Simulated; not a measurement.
# Pr4Si8Au8, PBE: a self-consistent calculation at fixed positions

Program: an electronic-structure code (development build), plane waves with its own PAW datasets. The cell is a slab in vacuum. It was generated, and needn't be a real material.

## Input

Lengths are in Å, energies in eV and positions fractional. Keys for the starting density, mixing and convergence are left out.

```yaml
crystal:
  lattice:
    - [4.399766, 0.0, 0.0]
    - [2.077724, -8.399459, 0.0]
    - [0.0, 0.0, 21.862328]
  atoms:
    - { symbol: Pr, position: [0.029201, 0.807848, 0.064438] }
    - { symbol: Pr, position: [0.292618, 0.410253, 0.18448] }
    - { symbol: Pr, position: [0.492041, 0.012687, 0.306066] }
    - { symbol: Pr, position: [0.725687, 0.524578, 0.420757] }
    - { symbol: Si, position: [0.50024, 0.052766, 0.033072] }
    - { symbol: Si, position: [0.710101, 0.643762, 0.166686] }
    - { symbol: Si, position: [0.914248, 0.28784, 0.28461] }
    - { symbol: Si, position: [0.076042, 0.847537, 0.393723] }
    - { symbol: Si, position: [0.683865, 0.47973, 0.084618] }
    - { symbol: Si, position: [0.960864, 0.058999, 0.207683] }
    - { symbol: Si, position: [0.200421, 0.655039, 0.327166] }
    - { symbol: Si, position: [0.309684, 0.289, 0.463833] }
    - { symbol: Au, position: [0.321573, 0.39552, 0.025533] }
    - { symbol: Au, position: [0.586662, 0.994275, 0.16] }
    - { symbol: Au, position: [0.638178, 0.566685, 0.257341] }
    - { symbol: Au, position: [0.861431, 0.151633, 0.390546] }
    - { symbol: Au, position: [0.881759, 0.220562, 0.09549] }
    - { symbol: Au, position: [0.073996, 0.776213, 0.21673] }
    - { symbol: Au, position: [0.329255, 0.348035, 0.340324] }
    - { symbol: Au, position: [0.527487, 0.976236, 0.46169] }
kpoints:
  mp_grid: { grid: [4, 2, 1], shift: [0.5, 0.0, 0.0] }
magnetization:
  spin_polarized: false
scf:
  occupations: { method: fermi_dirac }
  lower_state_search: "off"
hamiltonian:
  pseudopotentials: { kind: paw }
  xc: pbe
basis:
  ecutwfc: 420
```

## Result

- Free energy: -138018.5159 eV per cell, -6900.9258 eV per atom (its zero depends on the PAW datasets)
- Energy extrapolated to zero smearing: -138017.5583 eV per cell
- Valence electrons: 236
- k-points at the start of the run: 4
- Spin: not polarised

Electrons near each atom are the smooth valence density's integral over a sphere (radii in Å: Pr 1.40, Si 1.40, Au 1.40). The spheres may overlap, only waves up to 11 Å⁻¹ are summed, and the values aren't ionic charges.

| Atom | Electrons |
|---|---|
| Pr 1 | 10.37 |
| Pr 2 | 10.50 |
| Pr 3 | 10.44 |
| Pr 4 | 10.38 |
| Si 5 | 2.98 |
| Si 6 | 4.02 |
| Si 7 | 3.55 |
| Si 8 | 3.33 |
| Si 9 | 3.86 |
| Si 10 | 3.88 |
| Si 11 | 3.58 |
| Si 12 | 3.01 |
| Au 13 | 17.81 |
| Au 14 | 18.09 |
| Au 15 | 18.30 |
| Au 16 | 17.95 |
| Au 17 | 17.96 |
| Au 18 | 18.07 |
| Au 19 | 18.11 |
| Au 20 | 17.72 |

Long-wave Fourier components of the smooth valence density, as its integral over the cell times exp(-iG·r), in electrons:

| h k l | d, Å | Re | Im |
|---|---|---|---|
| 0 0 1 | 21.862 | 6.14 | -154 |
| 0 0 2 | 10.931 | -10.3 | -1.76 |
| 0 1 0 | 8.399 | 5.20 | -25.2 |
| 0 1 1 | 7.841 | -21.6 | 0.84 |
| 0 1 -1 | 7.841 | -5.82 | 1.06 |
| 0 0 3 | 7.287 | 1.97 | -42.1 |
| 0 1 2 | 6.660 | 25.1 | -28.0 |
| 0 1 -2 | 6.660 | -2.81 | -18.4 |
| 0 1 3 | 5.505 | -66.5 | -46.2 |
| 0 1 -3 | 5.505 | 7.82 | -7.30 |
| 0 0 4 | 5.466 | -2.16 | 6.41 |
| 0 1 4 | 4.581 | -41.3 | 52.2 |
| 0 1 -4 | 4.581 | 3.82 | 12.5 |
| 0 0 5 | 4.372 | 16.6 | -25.6 |

This state isn't known to be the ground state.
